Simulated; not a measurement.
# Rh3Na, a composed functional: a self-consistent calculation at fixed positions

Program: an electronic-structure code (development build), plane waves with its own PAW datasets. The cell is a known structure type with other elements put in, at an estimated volume. It was generated, and needn't be a real material.

## Input

Lengths are in Å, energies in eV and positions fractional. Keys for the starting density, mixing and convergence are left out.

```yaml
crystal:
  lattice:
    - [3.90685538, 0.0, 0.0]
    - [0.0, 3.90685538, 0.0]
    - [0.0, 0.0, 3.96204788]
  atoms:
    - { symbol: Rh, position: [0.5, 0.5, 0.0] }
    - { symbol: Rh, position: [0.0, 0.5, 0.5] }
    - { symbol: Rh, position: [0.5, 0.0, 0.5] }
    - { symbol: Na, position: [0.0, 0.0, 0.0] }
kpoints:
  mp_grid: { grid: [5, 5, 5], shift: [0.5, 0.5, 0.0] }
magnetization:
  spin_polarized: false
scf:
  occupations: { method: fermi_dirac }
  lower_state_search: "off"
hamiltonian:
  pseudopotentials: { kind: paw }
  xc: { exchange: { pbe: 0.51, b88: 0.49 }, correlation: pbesol }
basis:
  ecutwfc: 420
```

## Result

- Free energy: -20746.9491 eV per cell, -5186.7373 eV per atom (its zero depends on the PAW datasets)
- Energy extrapolated to zero smearing: -20746.8458 eV per cell
- Valence electrons: 60
- k-points at the start of the run: 18
- Spin: not polarised

Electrons near each atom are the smooth valence density's integral over a sphere (radii in Å: Rh 1.40, Na 1.40). The spheres may overlap, only waves up to 11 Å⁻¹ are summed, and the values aren't ionic charges.

| Atom | Electrons |
|---|---|
| Rh 1 | 16.16 |
| Rh 2 | 16.17 |
| Rh 3 | 16.17 |
| Na 4 | 8.83 |

Long-wave Fourier components of the smooth valence density, as its integral over the cell times exp(-iG·r), in electrons:

| h k l | d, Å | Re | Im |
|---|---|---|---|
| 0 0 1 | 3.962 | -5.44 | 0.00 |
| 0 1 0 | 3.907 | -5.38 | 0.00 |
| 1 0 0 | 3.907 | -5.38 | 0.00 |
| 0 1 1 | 2.782 | -3.55 | 0.00 |
| 0 1 -1 | 2.782 | -3.55 | 0.00 |
| 1 0 1 | 2.782 | -3.55 | 0.00 |
| 1 0 -1 | 2.782 | -3.55 | 0.00 |
| 1 1 0 | 2.763 | -3.50 | 0.00 |
| 1 -1 0 | 2.763 | -3.50 | 0.00 |
| 1 1 1 | 2.266 | 29.6 | 0.00 |
| 1 1 -1 | 2.266 | 29.6 | 0.00 |
| 1 -1 1 | 2.266 | 29.6 | 0.00 |
| 1 -1 -1 | 2.266 | 29.6 | 0.00 |
| 0 0 2 | 1.981 | 25.0 | 0.00 |

This state isn't known to be the ground state.
